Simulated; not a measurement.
# Cu2Se2, PBE +U: a self-consistent calculation at fixed positions

Program: an electronic-structure code (development build), plane waves with its own PAW datasets. The cell is a known structure type with other elements put in, at an estimated volume. It was generated, and needn't be a real material.

## Input

Lengths are in Å, energies in eV and positions fractional. Keys for the starting density, mixing and convergence are left out.

```yaml
crystal:
  lattice:
    - [5.27990384, 2.63995192, 2.63995192]
    - [2.63995192, 5.27990384, 2.63995192]
    - [2.63995192, 2.63995192, 5.27990384]
  atoms:
    - { symbol: Cu, position: [0.0, 0.0, 0.0], spin: 0.06 }
    - { symbol: Cu, position: [0.5, 0.5, 0.5], spin: 0.06 }
    - { symbol: Se, position: [0.25, 0.25, 0.25] }
    - { symbol: Se, position: [0.75, 0.75, 0.75] }
kpoints:
  mp_grid: { grid: [6, 6, 6], shift: [0.0, 0.0, 0.0] }
magnetization:
  spin_polarized: true
scf:
  occupations: { method: gaussian, width: 0.0142 }
hamiltonian:
  pseudopotentials: { kind: paw }
  xc: pbe
  hubbard:
    projectors: all-electron-ortho-atomic
    sites: [{ species: Cu, l: d, u_eff: 2.36 }]
basis:
  ecutwfc: 420
```

## Result

- Free energy: -24187.9415 eV per cell, -6046.9854 eV per atom (its zero depends on the PAW datasets)
- Valence electrons: 70
- Spin: collinear
- Total spin moment of the cell: about 0.1 μB

Electrons near each atom are the smooth valence density's integral over a sphere (radii in Å: Cu 1.40, Se 1.40). The spheres may overlap, only waves up to 11 Å⁻¹ are summed, and the values aren't ionic charges. The spin moments are the program's own, from other spheres that don't overlap.

| Atom | Electrons | Spin moment, μB |
|---|---|---|
| Cu 1 | 18.46 | 0.02 |
| Cu 2 | 18.46 | 0.02 |
| Se 3 | 15.00 | 0.03 |
| Se 4 | 15.00 | 0.03 |

Long-wave Fourier components of the smooth valence density, as the integral over the cell of the density times exp(-iG·r), in electrons:

| h k l | d, Å | Re | Im |
|---|---|---|---|
| 1 0 1 | 3.048 | 7.40 | 0.00 |
| 0 1 1 | 3.048 | 7.40 | 0.00 |
| 1 1 0 | 3.048 | 7.40 | 0.00 |
| 2 2 2 | 3.048 | 7.38 | 0.00 |
| 1 1 2 | 2.640 | 47.1 | 0.00 |
| 2 1 1 | 2.640 | 47.1 | 0.00 |
| 1 2 1 | 2.640 | 47.1 | 0.00 |
| 3 2 3 | 1.867 | 36.1 | 0.00 |
| 1 0 -1 | 1.867 | 36.1 | 0.00 |
| 0 1 -1 | 1.867 | 36.1 | 0.00 |
| 1 -1 0 | 1.867 | 36.1 | 0.00 |
| 2 3 3 | 1.867 | 36.1 | 0.00 |
| 3 3 2 | 1.867 | 36.1 | 0.00 |
| 0 0 2 | 1.592 | 6.42 | 0.00 |

This state isn't known to be the ground state.
